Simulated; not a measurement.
# CsCd4As3, PBE: a self-consistent calculation at fixed positions

Program: an electronic-structure code (development build), plane waves with its own PAW datasets. The cell is strained, with displaced atoms. It was generated, and needn't be a real material.

## Input

Lengths are in Å, energies in eV and positions fractional. Keys for the starting density, mixing and convergence are left out.

```yaml
crystal:
  lattice:
    - [4.572402, 0.052682, 0.001648]
    - [0.052682, 4.58267, -0.020206]
    - [0.003952, -0.048447, 11.052497]
  atoms:
    - { symbol: Cs, position: [0.001554, 0.992522, 0.497391] }
    - { symbol: Cd, position: [0.039103, 0.507951, 0.16352] }
    - { symbol: Cd, position: [0.51106, 0.975977, 0.156177] }
    - { symbol: Cd, position: [0.995248, 0.488434, 0.827395] }
    - { symbol: Cd, position: [0.470403, 0.041106, 0.846816] }
    - { symbol: As, position: [0.529261, 0.480916, 0.295139] }
    - { symbol: As, position: [0.549447, 0.503878, 0.722517] }
    - { symbol: As, position: [0.005055, 0.043974, 0.981245] }
kpoints:
  mp_grid: { grid: [4, 4, 2], shift: [0.5, 0.5, 0.0] }
magnetization:
  spin_polarized: false
scf:
  occupations: { method: fermi_dirac, width: 0.1341 }
  lower_state_search: "off"
hamiltonian:
  pseudopotentials: { kind: paw }
  xc: pbe
basis:
  ecutwfc: 420
```

## Result

- Free energy: -53258.3595 eV per cell, -6657.2949 eV per atom (its zero depends on the PAW datasets)
- Energy extrapolated to zero smearing: -53258.3535 eV per cell
- Valence electrons: 134
- k-points at the start of the run: 16
- Spin: not polarised

Electrons near each atom are the smooth valence density's integral over a sphere (radii in Å: Cs 1.40, Cd 1.40, As 1.40). The spheres may overlap, only waves up to 11 Å⁻¹ are summed, and the values aren't ionic charges.

| Atom | Electrons |
|---|---|
| Cs 1 | 6.67 |
| Cd 2 | 18.69 |
| Cd 3 | 18.67 |
| Cd 4 | 18.89 |
| Cd 5 | 18.81 |
| As 6 | 13.98 |
| As 7 | 14.19 |
| As 8 | 14.06 |

Long-wave Fourier components of the smooth valence density, as its integral over the cell times exp(-iG·r), in electrons:

| h k l | d, Å | Re | Im |
|---|---|---|---|
| 0 0 1 | 11.052 | 40.5 | 2.28 |
| 0 0 2 | 5.526 | -35.3 | 5.08 |
| 0 1 0 | 4.582 | -8.33 | -6.44 |
| 1 0 0 | 4.572 | -6.65 | 0.24 |
| 0 1 -1 | 4.246 | 8.21 | -4.30 |
| 1 0 1 | 4.226 | 8.15 | -1.90 |
| 1 0 -1 | 4.223 | 11.9 | -7.06 |
| 0 1 1 | 4.219 | 19.8 | -4.30 |
| 0 0 3 | 3.684 | -38.9 | -0.38 |
| 0 1 -2 | 3.542 | 30.2 | -2.45 |
| 1 0 2 | 3.524 | 29.7 | -3.35 |
| 1 0 -2 | 3.521 | 29.5 | -3.29 |
| 0 1 2 | 3.512 | 47.2 | 0.10 |
| 1 1 0 | 3.274 | -21.6 | -4.78 |

This state isn't known to be the ground state.
